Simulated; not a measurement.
# Fe4Cr4P4, PBE: a self-consistent calculation at fixed positions

Program: an electronic-structure code (development build), plane waves with its own PAW datasets. The cell matches entry 9013159 of the Crystallography Open Database, at 1.041 times its volume per atom.

## Input

Lengths are in Å, energies in eV and positions fractional. Keys for the starting density, mixing and convergence are left out.

```yaml
crystal:
  lattice:
    - [5.910943, 0.0, 0.0]
    - [0.0, 3.616691, 0.0]
    - [0.0, 0.0, 6.746967]
  atoms:
    - { symbol: Fe, position: [0.1448, 0.25, 0.5613] }
    - { symbol: Fe, position: [0.3552, 0.75, 0.0613] }
    - { symbol: Fe, position: [0.6448, 0.25, 0.9387] }
    - { symbol: Fe, position: [0.8552, 0.75, 0.4387] }
    - { symbol: Cr, position: [0.0272, 0.25, 0.1715] }
    - { symbol: Cr, position: [0.4728, 0.75, 0.6715] }
    - { symbol: Cr, position: [0.5272, 0.25, 0.3285] }
    - { symbol: Cr, position: [0.9728, 0.75, 0.8285] }
    - { symbol: P, position: [0.7667, 0.25, 0.6237] }
    - { symbol: P, position: [0.7333, 0.75, 0.1237] }
    - { symbol: P, position: [0.2667, 0.25, 0.8763] }
    - { symbol: P, position: [0.2333, 0.75, 0.3763] }
kpoints:
  mp_grid: { grid: [3, 5, 3], shift: [0.5, 0.0, 0.0] }
magnetization:
  spin_polarized: false
scf:
  occupations: { method: fermi_dirac }
  lower_state_search: "off"
hamiltonian:
  pseudopotentials: { kind: paw }
  xc: pbe
basis:
  ecutwfc: 420
```

## Result

- Free energy: -34461.5169 eV per cell, -2871.7931 eV per atom (its zero depends on the PAW datasets)
- Energy extrapolated to zero smearing: -34461.2609 eV per cell
- Valence electrons: 140
- k-points at the start of the run: 12
- Spin: not polarised

Electrons near each atom are the smooth valence density's integral over a sphere (radii in Å: Fe 1.40, Cr 1.40, P 1.39). The spheres may overlap, only waves up to 11 Å⁻¹ are summed, and the values aren't ionic charges.

| Atom | Electrons |
|---|---|
| Fe 1 | 16.45 |
| Fe 2 | 16.45 |
| Fe 3 | 16.45 |
| Fe 4 | 16.45 |
| Cr 5 | 13.48 |
| Cr 6 | 13.48 |
| Cr 7 | 13.48 |
| Cr 8 | 13.48 |
| P 9 | 5.31 |
| P 10 | 5.31 |
| P 11 | 5.31 |
| P 12 | 5.31 |

Long-wave Fourier components of the smooth valence density, as its integral over the cell times exp(-iG·r), in electrons:

| h k l | d, Å | Re | Im |
|---|---|---|---|
| 1 0 1 | 4.446 | -10.5 | 0.00 |
| 1 0 -1 | 4.446 | -10.5 | 0.00 |
| 0 0 2 | 3.373 | 13.1 | 0.00 |
| 0 1 1 | 3.188 | -10.8 | 0.00 |
| 0 1 -1 | 3.188 | 10.8 | 0.00 |
| 2 0 0 | 2.955 | 17.1 | 0.00 |
| 1 0 2 | 2.930 | -23.6 | 0.00 |
| 1 0 -2 | 2.930 | 23.6 | 0.00 |
| 1 1 1 | 2.806 | 25.1 | 0.00 |
| 1 1 -1 | 2.806 | 25.1 | 0.00 |
| 1 -1 1 | 2.806 | -25.1 | 0.00 |
| 1 -1 -1 | 2.806 | -25.1 | 0.00 |
| 2 0 1 | 2.707 | 4.62 | 0.00 |
| 2 0 -1 | 2.707 | -4.62 | 0.00 |

This state isn't known to be the ground state.
